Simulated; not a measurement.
# Zr8ClBr7, PBE: a self-consistent calculation at fixed positions

Program: an electronic-structure code (development build), plane waves with its own PAW datasets. The cell is a crystal's, with a point defect. It was generated, and needn't be a real material.

## Input

Lengths are in Å, energies in eV and positions fractional. Keys for the starting density, mixing and convergence are left out.

```yaml
crystal:
  lattice:
    - [7.132245, 0.108085, -0.0051]
    - [-3.472518, 5.594153, -0.007497]
    - [-1.774271, 0.898851, 9.542849]
  atoms:
    - { symbol: Zr, position: [0.087701, 0.379282, 0.62164] }
    - { symbol: Zr, position: [0.093168, 0.903825, 0.623363] }
    - { symbol: Zr, position: [0.616989, 0.417161, 0.620444] }
    - { symbol: Zr, position: [0.686747, 0.953556, 0.635354] }
    - { symbol: Zr, position: [0.415105, 0.144581, 0.382457] }
    - { symbol: Zr, position: [0.37643, 0.603801, 0.385607] }
    - { symbol: Zr, position: [0.903139, 0.134786, 0.359427] }
    - { symbol: Zr, position: [0.899608, 0.611487, 0.369083] }
    - { symbol: Cl, position: [0.205126, 0.325624, 0.170638] }
    - { symbol: Br, position: [0.220884, 0.801829, 0.188447] }
    - { symbol: Br, position: [0.692402, 0.305983, 0.177744] }
    - { symbol: Br, position: [0.680357, 0.804753, 0.182547] }
    - { symbol: Br, position: [0.312511, 0.200461, 0.8092] }
    - { symbol: Br, position: [0.308877, 0.703786, 0.816087] }
    - { symbol: Br, position: [0.783955, 0.194556, 0.810816] }
    - { symbol: Br, position: [0.804576, 0.730012, 0.81229] }
kpoints:
  mp_grid: { grid: [3, 3, 2], shift: [0.0, 0.0, 0.0] }
magnetization:
  spin_polarized: false
scf:
  occupations: { method: fermi_dirac }
  lower_state_search: "off"
hamiltonian:
  pseudopotentials: { kind: paw }
  xc: pbe
basis:
  ecutwfc: 420
```

## Result

- Free energy: -54044.8113 eV per cell, -3377.8007 eV per atom (its zero depends on the PAW datasets)
- Energy extrapolated to zero smearing: -54044.7132 eV per cell
- Valence electrons: 152
- k-points at the start of the run: 10
- Spin: not polarised

Electrons near each atom are the smooth valence density's integral over a sphere (radii in Å: Zr 1.40, Cl 1.28, Br 1.40). The spheres may overlap, only waves up to 11 Å⁻¹ are summed, and the values aren't ionic charges.

| Atom | Electrons |
|---|---|
| Zr 1 | 10.15 |
| Zr 2 | 10.09 |
| Zr 3 | 10.14 |
| Zr 4 | 10.45 |
| Zr 5 | 10.00 |
| Zr 6 | 10.05 |
| Zr 7 | 10.09 |
| Zr 8 | 10.05 |
| Cl 9 | 6.25 |
| Br 10 | 6.24 |
| Br 11 | 6.26 |
| Br 12 | 6.21 |
| Br 13 | 6.26 |
| Br 14 | 6.17 |
| Br 15 | 6.42 |
| Br 16 | 6.37 |

Long-wave Fourier components of the smooth valence density, as its integral over the cell times exp(-iG·r), in electrons:

| h k l | d, Å | Re | Im |
|---|---|---|---|
| 0 0 1 | 9.543 | -41.6 | 0.36 |
| 1 0 0 | 6.080 | 3.21 | 4.06 |
| 1 -1 0 | 5.821 | 1.26 | 2.93 |
| 0 1 0 | 5.621 | -0.56 | -5.45 |
| 1 -1 -1 | 5.488 | -1.96 | -2.43 |
| 1 0 -1 | 5.402 | 0.16 | -4.50 |
| 0 1 1 | 5.057 | 1.09 | 8.69 |
| 1 0 1 | 4.892 | -7.81 | 0.00 |
| 0 0 2 | 4.772 | -26.2 | -1.96 |
| 0 1 -1 | 4.654 | 1.52 | -1.39 |
| 1 -1 1 | 4.574 | -0.98 | 4.49 |
| 1 -1 -2 | 4.122 | -0.89 | 1.09 |
| 1 0 -2 | 3.970 | -4.70 | 0.75 |
| 0 1 2 | 3.821 | -4.79 | -2.66 |

This state isn't known to be the ground state.
